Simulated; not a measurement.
# BaCrAg2S4, r2SCAN: a self-consistent calculation at fixed positions

Program: an electronic-structure code (development build), plane waves with its own PAW datasets. The cell is a known structure type with other elements put in, at an estimated volume. It was generated, and needn't be a real material.

## Input

Lengths are in Å, energies in eV and positions fractional. Keys for the starting density, mixing and convergence are left out.

```yaml
crystal:
  lattice:
    - [-3.48053252, 3.96400727, 3.34721027]
    - [3.48053252, -3.96400727, 3.34721027]
    - [3.48053252, 3.96400727, -3.34721027]
  atoms:
    - { symbol: Ba, position: [0.0, 0.0, 0.0] }
    - { symbol: Cr, position: [0.5, 0.0, 0.5] }
    - { symbol: Ag, position: [0.2041, 0.5, 0.7041] }
    - { symbol: Ag, position: [0.7959, 0.5, 0.2959] }
    - { symbol: S, position: [0.5335, 0.3959, 0.5262] }
    - { symbol: S, position: [0.8697, 0.0073, 0.4738] }
    - { symbol: S, position: [0.4665, 0.9927, 0.8624] }
    - { symbol: S, position: [0.1303, 0.6041, 0.1376] }
kpoints:
  mp_grid: { grid: [4, 4, 4], shift: [0.0, 0.0, 0.0] }
magnetization:
  spin_polarized: false
scf:
  occupations: { method: tetrahedron }
  lower_state_search: "off"
hamiltonian:
  pseudopotentials: { kind: paw }
  xc: r2scan
basis:
  ecutwfc: 500
```

## Result

- Free energy: -28184.1426 eV per cell, -3523.0178 eV per atom (its zero depends on the PAW datasets)
- Valence electrons: 86
- k-points at the start of the run: 18
- Spin: not polarised

Electrons near each atom are the smooth valence density's integral over a sphere (radii in Å: Ba 1.40, Cr 1.40, Ag 1.40, S 1.32). The spheres may overlap, only waves up to 11 Å⁻¹ are summed, and the values aren't ionic charges.

| Atom | Electrons |
|---|---|
| Ba 1 | 7.34 |
| Cr 2 | 13.31 |
| Ag 3 | 18.07 |
| Ag 4 | 18.07 |
| S 5 | 5.38 |
| S 6 | 5.38 |
| S 7 | 5.38 |
| S 8 | 5.38 |

Long-wave Fourier components of the smooth valence density, as its integral over the cell times exp(-iG·r), in electrons:

| h k l | d, Å | Re | Im |
|---|---|---|---|
| 0 0 1 | 5.231 | -17.8 | 0.00 |
| 1 -1 0 | 5.231 | -17.8 | 0.00 |
| 0 1 -1 | 5.115 | 1.21 | 0.00 |
| 1 0 0 | 5.115 | 1.21 | 0.00 |
| 1 0 -1 | 4.825 | -12.3 | 0.00 |
| 0 1 0 | 4.825 | -12.3 | 0.00 |
| 1 -1 1 | 3.964 | -16.7 | 0.00 |
| 1 -1 -1 | 3.481 | 32.1 | 0.00 |
| 1 1 -1 | 3.347 | 30.9 | 0.00 |
| 0 1 -2 | 3.063 | 33.8 | -8.41 |
| 1 0 1 | 3.063 | 33.8 | -8.41 |
| 2 -1 0 | 3.063 | 33.8 | 8.41 |
| 1 -2 1 | 3.063 | 33.8 | -8.41 |
| 1 0 -2 | 2.877 | 2.20 | 5.31 |

This state isn't known to be the ground state.
